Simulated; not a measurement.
# Lu2Cl2O2, PBEsol: a self-consistent calculation at fixed positions

Program: an electronic-structure code (development build), plane waves with its own PAW datasets. The cell is a known structure type with other elements put in, at an estimated volume. It was generated, and needn't be a real material.

## Input

Lengths are in Å, energies in eV and positions fractional. Keys for the starting density, mixing and convergence are left out.

```yaml
crystal:
  lattice:
    - [3.662714, 0.0, 0.0]
    - [0.0, 3.662714, 0.0]
    - [0.0, 0.0, 8.127906]
  atoms:
    - { symbol: Lu, position: [0.75, 0.75, 0.36724] }
    - { symbol: Lu, position: [0.25, 0.25, 0.63276] }
    - { symbol: Cl, position: [0.25, 0.25, 0.1718] }
    - { symbol: Cl, position: [0.75, 0.75, 0.8282] }
    - { symbol: O, position: [0.75, 0.25, 0.5] }
    - { symbol: O, position: [0.25, 0.75, 0.5] }
kpoints:
  mp_grid: { grid: [5, 5, 3], shift: [0.5, 0.5, 0.5] }
magnetization:
  spin_polarized: false
scf:
  occupations: { method: fermi_dirac, width: 0.0173 }
  lower_state_search: "off"
hamiltonian:
  pseudopotentials: { kind: paw }
  xc: pbesol
basis:
  ecutwfc: 420
```

## Result

- Free energy: -32479.1775 eV per cell, -5413.1963 eV per atom (its zero depends on the PAW datasets)
- Energy extrapolated to zero smearing: -32479.1775 eV per cell
- Valence electrons: 76
- k-points at the start of the run: 12
- Spin: not polarised

Electrons near each atom are the smooth valence density's integral over a sphere (radii in Å: Lu 1.40, Cl 1.28, O 0.95). The spheres may overlap, only waves up to 11 Å⁻¹ are summed, and the values aren't ionic charges.

| Atom | Electrons |
|---|---|
| Lu 1 | 23.21 |
| Lu 2 | 23.21 |
| Cl 3 | 6.19 |
| Cl 4 | 6.19 |
| O 5 | 5.85 |
| O 6 | 5.85 |

Long-wave Fourier components of the smooth valence density, as the integral over the cell of the density times exp(-iG·r), in electrons:

| h k l | d, Å | Re | Im |
|---|---|---|---|
| 0 0 1 | 8.128 | -37.0 | 0.00 |
| 0 0 2 | 4.064 | 1.39 | 0.00 |
| 0 1 1 | 3.339 | 19.7 | 0.00 |
| 0 1 -1 | 3.339 | -19.7 | 0.00 |
| 1 0 1 | 3.339 | 19.7 | 0.00 |
| 1 0 -1 | 3.339 | -19.7 | 0.00 |
| 0 1 2 | 2.721 | -37.3 | 0.00 |
| 0 1 -2 | 2.721 | 37.3 | 0.00 |
| 1 0 2 | 2.721 | -37.3 | 0.00 |
| 1 0 -2 | 2.721 | 37.3 | 0.00 |
| 0 0 3 | 2.709 | 11.8 | 0.00 |
| 1 1 0 | 2.590 | -28.6 | 0.00 |
| 1 -1 0 | 2.590 | 28.6 | 0.00 |
| 1 1 1 | 2.468 | 10.2 | 0.00 |

This state isn't known to be the ground state.
